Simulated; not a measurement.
# ErS, r2SCAN: a self-consistent calculation at fixed positions

Program: an electronic-structure code (development build), plane waves with its own PAW datasets. The cell is a known structure type with other elements put in, then strained and with its atoms displaced. It was generated, and needn't be a real material.

## Input

Lengths are in Å, energies in eV and positions fractional. Keys for the starting density, mixing and convergence are left out.

```yaml
crystal:
  lattice:
    - [-0.030734, 3.043821, 2.82342]
    - [2.99201, -0.065298, 2.857984]
    - [2.948716, 3.035092, -0.022004]
  atoms:
    - { symbol: Er, position: [0.016281, 0.973141, 0.043458] }
    - { symbol: S, position: [0.242177, 0.267088, 0.245078] }
kpoints:
  mp_grid: { grid: [5, 5, 5], shift: [0.5, 0.5, 0.0] }
magnetization:
  spin_polarized: false
scf:
  occupations: { method: fermi_dirac }
  lower_state_search: standard
hamiltonian:
  pseudopotentials: { kind: paw }
  xc: r2scan
basis:
  ecutwfc: 500
```

## Result

- Free energy: -13006.2155 eV per cell, -6503.1077 eV per atom (its zero depends on the PAW datasets)
- Energy extrapolated to zero smearing: -13006.0258 eV per cell
- Valence electrons: 28
- k-points at the start of the run: 63
- Spin: not polarised

Electrons near each atom are the smooth valence density's integral over a sphere (radii in Å: Er 1.40, S 1.32). The spheres may overlap, only waves up to 11 Å⁻¹ are summed, and the values aren't ionic charges.

| Atom | Electrons |
|---|---|
| Er 1 | 20.20 |
| S 2 | 5.62 |

Long-wave Fourier components of the smooth valence density, as the integral over the cell of the density times exp(-iG·r), in electrons:

| h k l | d, Å | Re | Im |
|---|---|---|---|
| 0 1 0 | 3.478 | 15.3 | -0.74 |
| 1 0 0 | 3.424 | 15.9 | -4.96 |
| 0 0 1 | 3.414 | 15.3 | -7.60 |
| 1 1 1 | 3.381 | 15.4 | 0.08 |
| 1 0 1 | 3.071 | 11.0 | -5.68 |
| 0 1 1 | 2.985 | 11.8 | -1.31 |
| 1 1 0 | 2.851 | 11.7 | 1.08 |
| 1 -1 0 | 2.167 | 12.0 | -2.84 |
| 1 1 2 | 2.115 | 10.8 | -5.05 |
| 0 1 -1 | 2.110 | 10.9 | 4.55 |
| 2 1 1 | 2.070 | 11.2 | -3.23 |
| 1 2 1 | 2.066 | 11.6 | -0.50 |
| 1 0 -1 | 2.058 | 11.5 | 1.84 |
| 1 -1 1 | 1.857 | 8.17 | -5.33 |

This state isn't known to be the ground state. Spin polarisation was switched off, and a magnetic state may lie much lower.
